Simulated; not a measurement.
# N2Co2La2, ωPBEh: a self-consistent calculation at fixed positions

Program: an electronic-structure code (development build), plane waves with its own PAW datasets. The cell is a known structure type with other elements put in, at an estimated volume. It was generated, and needn't be a real material.

## Input

Lengths are in Å, energies in eV and positions fractional. Keys for the starting density, mixing and convergence are left out.

```yaml
crystal:
  lattice:
    - [3.593543, 0.0, 0.0]
    - [0.0, 3.205101, 0.0]
    - [0.0, 0.0, 8.165485]
  atoms:
    - { symbol: "N", position: [0.0, 0.0, 0.97] }
    - { symbol: "N", position: [0.5, 0.5, 0.03] }
    - { symbol: Co, position: [0.0, 0.5, 0.08], spin: 3.0 }
    - { symbol: Co, position: [0.5, 0.0, 0.92], spin: 3.0 }
    - { symbol: La, position: [0.0, 0.0, 0.315] }
    - { symbol: La, position: [0.5, 0.5, 0.685] }
kpoints:
  mp_grid: { grid: [3, 3, 1], shift: [0, 0, 0] }
magnetization:
  spin_polarized: true
scf:
  occupations: { method: fermi_dirac, width: 0.0476 }
  lower_state_search: full
hamiltonian:
  pseudopotentials: { kind: paw }
  xc: wpbeh
total_charge: -1
basis:
  ecutwfc: 420
```

## Result

The hybrid ran on the mesh above. Its free energy and density were then corrected to a 5×6×3 mesh, by adding the change that a PBE run showed between the two meshes.

- Free energy: -23498.8623 eV per cell, -3916.4771 eV per atom (its zero depends on the PAW datasets)
- Valence electrons: 67
- Spin: collinear
- Total spin moment of the cell: about -0.1 μB

Electrons near each atom are the smooth valence density's integral over a sphere (radii in Å: N 1.02, Co 1.39, La 1.40). The spheres may overlap, only waves up to 11 Å⁻¹ are summed, and the values aren't ionic charges. The spin moments are the program's own, from other spheres that don't overlap.

| Atom | Electrons | Spin moment, μB |
|---|---|---|
| N 1 | 5.21 | 0.01 |
| N 2 | 5.21 | 0.01 |
| Co 3 | 18.70 | 0.05 |
| Co 4 | 18.70 | 0.05 |
| La 5 | 8.61 | -0.03 |
| La 6 | 8.61 | -0.03 |

Long-wave Fourier components of the smooth valence density, as its integral over the cell times exp(-iG·r), in electrons:

| h k l | d, Å | Re | Im |
|---|---|---|---|
| 0 0 1 | 8.165 | 30.3 | 0.00 |
| 0 0 2 | 4.083 | 14.5 | 0.00 |
| 1 0 1 | 3.289 | 0.00 | -20.0 |
| 1 0 -1 | 3.289 | 0.00 | 20.0 |
| 0 1 1 | 2.983 | 0.00 | 6.45 |
| 0 1 -1 | 2.983 | 0.00 | -6.45 |
| 0 0 3 | 2.722 | 12.7 | 0.00 |
| 1 0 2 | 2.697 | 0.00 | -13.4 |
| 1 0 -2 | 2.697 | 0.00 | 13.4 |
| 0 1 2 | 2.521 | 0.00 | 25.6 |
| 0 1 -2 | 2.521 | 0.00 | -25.6 |
| 1 1 0 | 2.392 | -11.7 | 0.00 |
| 1 -1 0 | 2.392 | -11.7 | 0.00 |
| 1 1 1 | 2.296 | -15.5 | 0.00 |

This state isn't known to be the ground state. A hybrid can settle in a wrong state on a partly filled d or f shell, so these values are doubtful.
